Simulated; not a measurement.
# GeS4Cu2Zn, a composed functional: a self-consistent calculation at fixed positions

Program: an electronic-structure code (development build), plane waves with its own PAW datasets. The cell is a known structure type with other elements put in, at an estimated volume. It was generated, and needn't be a real material.

## Input

Lengths are in Å, energies in eV and positions fractional. Keys for the starting density, mixing and convergence are left out.

```yaml
crystal:
  lattice:
    - [0.0, 5.305453, 0.0]
    - [5.305453, 0.0, 0.0]
    - [2.652726, 2.652726, -5.287452]
  atoms:
    - { symbol: Ge, position: [0.5, 0.5, 0.0] }
    - { symbol: S, position: [0.6301, 0.6301, 0.2572] }
    - { symbol: S, position: [0.3699, 0.8873, 0.7428] }
    - { symbol: S, position: [0.1127, 0.1127, 0.2572] }
    - { symbol: S, position: [0.8873, 0.3699, 0.7428] }
    - { symbol: Cu, position: [0.75, 0.25, 0.5] }
    - { symbol: Cu, position: [0.25, 0.75, 0.5] }
    - { symbol: Zn, position: [0.0, 0.0, 0.0] }
kpoints:
  mp_grid: { grid: [2, 2, 2], shift: [0, 0, 0] }
magnetization:
  spin_polarized: false
scf:
  occupations: { method: methfessel_paxton, width: 0.0125 }
hamiltonian:
  pseudopotentials: { kind: paw }
  xc: { exchange: pbe, correlation: pbe, exx: { coeff: 0.304 } }
basis:
  ecutwfc: 420
```

## Result

The hybrid ran on the mesh above. Its free energy and density were then corrected to a 4×4×4 mesh, by adding the change that a PBE run showed between the two meshes.

- Free energy: -24479.1078 eV per cell, -3059.8885 eV per atom (its zero depends on the PAW datasets)
- Valence electrons: 88
- k-points at the start of the run: 4
- Spin: not polarised

Electrons near each atom are the smooth valence density's integral over a sphere (radii in Å: Ge 1.40, S 1.32, Cu 1.40, Zn 1.40). The spheres may overlap, only waves up to 11 Å⁻¹ are summed, and the values aren't ionic charges.

| Atom | Electrons |
|---|---|
| Ge 1 | 12.93 |
| S 2 | 5.47 |
| S 3 | 5.47 |
| S 4 | 5.47 |
| S 5 | 5.47 |
| Cu 6 | 18.99 |
| Cu 7 | 18.99 |
| Zn 8 | 11.76 |

Long-wave Fourier components of the smooth valence density, as its integral over the cell times exp(-iG·r), in electrons:

| h k l | d, Å | Re | Im |
|---|---|---|---|
| 0 0 1 | 5.287 | -13.0 | 0.00 |
| 0 1 0 | 4.742 | -0.79 | 0.00 |
| 0 1 1 | 4.742 | -0.79 | 0.00 |
| 1 0 0 | 4.742 | -0.79 | 0.00 |
| 1 0 1 | 4.742 | -0.79 | 0.00 |
| 1 1 1 | 3.752 | -12.0 | 0.00 |
| 1 -1 0 | 3.752 | -12.0 | 0.00 |
| 1 1 0 | 3.060 | 47.7 | -10.8 |
| 1 1 2 | 3.060 | 47.7 | 10.8 |
| 1 -1 1 | 3.060 | 47.7 | -10.8 |
| 1 -1 -1 | 3.060 | 47.7 | 10.8 |
| 0 1 2 | 2.936 | -1.39 | 0.00 |
| 0 1 -1 | 2.936 | -1.39 | 0.00 |
| 1 0 2 | 2.936 | -1.39 | 0.00 |

This state isn't known to be the ground state.
